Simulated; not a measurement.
# CaF6Au, r2SCAN: a self-consistent calculation at fixed positions

Program: an electronic-structure code (development build), plane waves with its own PAW datasets. The cell is a known structure type with other elements put in, then strained and with its atoms displaced. It was generated, and needn't be a real material.

## Input

Lengths are in Å, energies in eV and positions fractional. Keys for the starting density, mixing and convergence are left out.

```yaml
crystal:
  lattice:
    - [2.696915, 4.642855, -0.000999]
    - [-2.664238, 4.623989, 0.027214]
    - [-2.701567, 1.54922, 4.876123]
  atoms:
    - { symbol: Ca, position: [0.502884, 0.904401, 0.521076] }
    - { symbol: F, position: [0.287233, 0.791462, 0.792835] }
    - { symbol: F, position: [0.91998, 0.475615, 0.868536] }
    - { symbol: F, position: [0.591719, 0.148747, 0.777634] }
    - { symbol: F, position: [0.836085, 0.107864, 0.266475] }
    - { symbol: F, position: [0.034343, 0.591319, 0.171645] }
    - { symbol: F, position: [0.357961, 0.843876, 0.223859] }
    - { symbol: Au, position: [0.038369, 0.018962, 0.985726] }
kpoints:
  mp_grid: { grid: [4, 5, 4], shift: [0.5, 0.5, 0.5] }
magnetization:
  spin_polarized: false
scf:
  occupations: { method: fermi_dirac }
  lower_state_search: "off"
hamiltonian:
  pseudopotentials: { kind: paw }
  xc: r2scan
basis:
  ecutwfc: 500
```

## Result

- Free energy: -19840.3213 eV per cell, -2480.0402 eV per atom (its zero depends on the PAW datasets)
- Energy extrapolated to zero smearing: -19840.2453 eV per cell
- Valence electrons: 71
- k-points at the start of the run: 40
- Spin: not polarised

Electrons near each atom are the smooth valence density's integral over a sphere (radii in Å: Ca 1.40, F 0.96, Au 1.40). The spheres may overlap, only waves up to 11 Å⁻¹ are summed, and the values aren't ionic charges.

| Atom | Electrons |
|---|---|
| Ca 1 | 8.63 |
| F 2 | 6.76 |
| F 3 | 6.75 |
| F 4 | 6.62 |
| F 5 | 6.67 |
| F 6 | 6.66 |
| F 7 | 6.94 |
| Au 8 | 18.57 |

Long-wave Fourier components of the smooth valence density, as its integral over the cell times exp(-iG·r), in electrons:

| h k l | d, Å | Re | Im |
|---|---|---|---|
| 0 0 1 | 4.857 | 18.3 | 1.28 |
| 1 0 0 | 4.426 | 11.2 | -3.79 |
| 0 1 1 | 4.425 | 6.53 | -3.65 |
| 1 1 0 | 4.408 | 11.2 | -8.78 |
| 1 0 -1 | 3.934 | 24.0 | 2.61 |
| 1 1 1 | 3.920 | 14.7 | -4.57 |
| 0 1 0 | 3.884 | 21.2 | 6.73 |
| 0 1 2 | 2.879 | 12.2 | -0.23 |
| 1 0 1 | 2.860 | 19.6 | -9.43 |
| 1 1 -1 | 2.856 | 10.4 | -0.33 |
| 2 1 0 | 2.685 | -1.69 | -4.88 |
| 1 -1 -1 | 2.680 | -0.92 | -4.09 |
| 1 2 1 | 2.668 | -0.14 | 1.50 |
| 1 0 -2 | 2.477 | 9.91 | -3.40 |

This state isn't known to be the ground state.
